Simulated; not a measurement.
# PdH3Eu, PBE: a self-consistent calculation at fixed positions

Program: an electronic-structure code (development build), plane waves with its own PAW datasets. The cell is disordered. It was generated, and needn't be a real material.

## Input

Lengths are in Å, energies in eV and positions fractional. Keys for the starting density, mixing and convergence are left out.

```yaml
crystal:
  lattice:
    - [4.239908, 0.121405, -0.329849]
    - [0.248397, 4.124613, -0.160052]
    - [-0.365197, -0.045163, 3.408203]
  atoms:
    - { symbol: Pd, position: [0.299407, 0.057676, 0.161466] }
    - { symbol: H, position: [0.114474, 0.500779, 0.159559] }
    - { symbol: H, position: [0.091715, 0.075493, 0.615983] }
    - { symbol: H, position: [0.274011, 0.332868, 0.651313] }
    - { symbol: Eu, position: [0.745211, 0.537464, 0.578844] }
kpoints:
  mp_grid: { grid: [4, 5, 5], shift: [0.5, 0.5, 0.5] }
magnetization:
  spin_polarized: false
scf:
  occupations: { method: fermi_dirac }
  lower_state_search: "off"
hamiltonian:
  pseudopotentials: { kind: paw }
  xc: pbe
basis:
  ecutwfc: 420
```

## Result

- Free energy: -15780.3217 eV per cell, -3156.0643 eV per atom (its zero depends on the PAW datasets)
- Energy extrapolated to zero smearing: -15779.9225 eV per cell
- Valence electrons: 38
- k-points at the start of the run: 50
- Spin: not polarised

Electrons near each atom are the smooth valence density's integral over a sphere (radii in Å: Pd 1.40, H 0.66, Eu 1.40). The spheres may overlap, only waves up to 11 Å⁻¹ are summed, and the values aren't ionic charges.

| Atom | Electrons |
|---|---|
| Pd 1 | 17.29 |
| H 2 | 0.63 |
| H 3 | 0.62 |
| H 4 | 0.62 |
| Eu 5 | 14.80 |

Long-wave Fourier components of the smooth valence density, as its integral over the cell times exp(-iG·r), in electrons:

| h k l | d, Å | Re | Im |
|---|---|---|---|
| 1 0 0 | 4.168 | -3.49 | -3.07 |
| 0 1 0 | 4.114 | 0.93 | -3.23 |
| 0 0 1 | 3.367 | -3.14 | -5.35 |
| 1 1 0 | 3.056 | -10.0 | -18.4 |
| 1 0 -1 | 2.884 | 11.5 | -16.1 |
| 1 -1 0 | 2.815 | 3.58 | -19.1 |
| 0 1 -1 | 2.661 | 15.5 | 8.47 |
| 0 1 1 | 2.553 | 8.09 | -14.3 |
| 1 1 -1 | 2.472 | 0.43 | -1.47 |
| 1 0 1 | 2.416 | -12.3 | -8.98 |
| 1 -1 -1 | 2.265 | 1.75 | 0.00 |
| 1 1 1 | 2.099 | -3.65 | 6.29 |
| 2 0 0 | 2.084 | -12.8 | 3.55 |
| 1 -1 1 | 2.067 | -5.55 | 2.67 |

This state isn't known to be the ground state.
